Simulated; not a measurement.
# W2Ag2, r2SCAN: a self-consistent calculation at fixed positions

Program: an electronic-structure code (development build), plane waves with its own PAW datasets. The cell is a known structure type with other elements put in, then strained and with its atoms displaced. It was generated, and needn't be a real material.

## Input

Lengths are in Å, energies in eV and positions fractional. Keys for the starting density, mixing and convergence are left out.

```yaml
crystal:
  lattice:
    - [4.894576, -0.052502, -0.155116]
    - [-0.033851, 2.965358, 0.054478]
    - [-0.163543, 0.089084, 5.322268]
  atoms:
    - { symbol: W, position: [0.199384, 0.991191, 0.191688] }
    - { symbol: W, position: [0.777662, 0.91116, 0.9185] }
    - { symbol: Ag, position: [0.314169, 0.455867, 0.65928] }
    - { symbol: Ag, position: [0.746899, 0.529732, 0.307721] }
kpoints:
  mp_grid: { grid: [4, 6, 4], shift: [0.0, 0.5, 0.5] }
magnetization:
  spin_polarized: false
scf:
  occupations: { method: gaussian, width: 0.1103 }
  lower_state_search: "off"
hamiltonian:
  pseudopotentials: { kind: paw }
  xc: r2scan
basis:
  ecutwfc: 500
```

## Result

- Free energy: -35996.9302 eV per cell, -8999.2325 eV per atom (its zero depends on the PAW datasets)
- Energy extrapolated to zero smearing: -35996.9221 eV per cell
- Valence electrons: 66
- k-points at the start of the run: 48
- Spin: not polarised

Electrons near each atom are the smooth valence density's integral over a sphere (radii in Å: W 1.40, Ag 1.40). The spheres may overlap, only waves up to 11 Å⁻¹ are summed, and the values aren't ionic charges.

| Atom | Electrons |
|---|---|
| W 1 | 12.32 |
| W 2 | 12.44 |
| Ag 3 | 18.09 |
| Ag 4 | 18.44 |

Long-wave Fourier components of the smooth valence density, as its integral over the cell times exp(-iG·r), in electrons:

| h k l | d, Å | Re | Im |
|---|---|---|---|
| 0 0 1 | 5.312 | -0.95 | -6.51 |
| 1 0 0 | 4.887 | -1.36 | 1.62 |
| 1 0 -1 | 3.712 | -6.77 | 13.2 |
| 1 0 1 | 3.491 | 17.6 | 0.27 |
| 0 1 0 | 2.964 | -11.1 | 3.10 |
| 0 0 2 | 2.656 | -14.6 | -1.77 |
| 0 1 1 | 2.626 | 20.0 | 1.89 |
| 1 -1 0 | 2.557 | 14.8 | -3.54 |
| 0 1 -1 | 2.551 | 12.8 | 5.70 |
| 1 1 0 | 2.511 | -0.41 | 0.10 |
| 2 0 0 | 2.443 | -27.4 | 5.80 |
| 1 0 -2 | 2.397 | 24.6 | -0.35 |
| 1 -1 -1 | 2.362 | 22.0 | -3.03 |
| 1 0 2 | 2.275 | -20.8 | 5.52 |

This state isn't known to be the ground state.
